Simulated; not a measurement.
# Ba2CoO6W, r2SCAN: a self-consistent calculation at fixed positions

Program: an electronic-structure code (development build), plane waves with its own PAW datasets. The cell is a slab in vacuum. It was generated, and needn't be a real material.

## Input

Lengths are in Å, energies in eV and positions fractional. Keys for the starting density, mixing and convergence are left out.

```yaml
crystal:
  lattice:
    - [7.883756, 0.0, 0.0]
    - [0.048428, -5.940856, 0.0]
    - [0.0, 0.0, 18.6870293]
  atoms:
    - { symbol: Ba, position: [0.62502, 0.876524, 0.54513905] }
    - { symbol: Ba, position: [0.120667, 0.899737, 0.54416573] }
    - { symbol: Co, position: [0.353603, 0.36713, 0.54467671] }
    - { symbol: O, position: [0.87698, 0.163305, 0.46927187] }
    - { symbol: O, position: [0.367114, 0.651824, 0.46566471] }
    - { symbol: O, position: [0.369444, 0.123868, 0.45486096] }
    - { symbol: O, position: [0.874991, 0.643547, 0.46805938] }
    - { symbol: O, position: [0.633522, 0.389316, 0.53879332] }
    - { symbol: O, position: [0.104473, 0.376771, 0.53795848] }
    - { symbol: W, position: [0.867182, 0.391797, 0.54142602] }
kpoints:
  mp_grid: { grid: [3, 3, 1], shift: [0.5, 0.5, 0.0] }
magnetization:
  spin_polarized: false
scf:
  occupations: { method: fermi_dirac }
  lower_state_search: "off"
hamiltonian:
  pseudopotentials: { kind: paw }
  xc: r2scan
efield:
  axis: 3
  dipole_correction: true
basis:
  ecutwfc: 500
```

## Result

- Free energy: -30862.1065 eV per cell, -3086.2107 eV per atom (its zero depends on the PAW datasets)
- Energy extrapolated to zero smearing: -30861.9961 eV per cell
- Valence electrons: 87
- k-points at the start of the run: 5
- Spin: not polarised

Electrons near each atom are the smooth valence density's integral over a sphere (radii in Å: Ba 1.40, Co 1.39, O 0.95, W 1.40). The spheres may overlap, only waves up to 11 Å⁻¹ are summed, and the values aren't ionic charges.

| Atom | Electrons |
|---|---|
| Ba 1 | 7.32 |
| Ba 2 | 7.33 |
| Co 3 | 16.21 |
| O 4 | 5.55 |
| O 5 | 5.33 |
| O 6 | 5.30 |
| O 7 | 5.50 |
| O 8 | 5.69 |
| O 9 | 5.71 |
| W 10 | 13.03 |

Long-wave Fourier components of the smooth valence density, as its integral over the cell times exp(-iG·r), in electrons:

| h k l | d, Å | Re | Im |
|---|---|---|---|
| 0 0 1 | 18.687 | -82.8 | 10.7 |
| 0 0 2 | 9.344 | 71.2 | -19.1 |
| 1 0 0 | 7.883 | -0.18 | -3.12 |
| 1 0 1 | 7.264 | 0.41 | 2.98 |
| 1 0 -1 | 7.264 | -0.18 | 2.96 |
| 0 0 3 | 6.229 | -54.7 | 24.0 |
| 1 0 2 | 6.025 | -0.67 | -2.25 |
| 1 0 -2 | 6.025 | 0.92 | -2.62 |
| 0 1 0 | 5.941 | -16.8 | -17.0 |
| 0 1 1 | 5.662 | 20.5 | 11.7 |
| 0 1 -1 | 5.662 | 12.0 | 20.8 |
| 0 1 2 | 5.013 | -22.8 | -5.53 |
| 0 1 -2 | 5.013 | -6.53 | -22.8 |
| 1 0 3 | 4.888 | 0.87 | 0.84 |

This state isn't known to be the ground state.
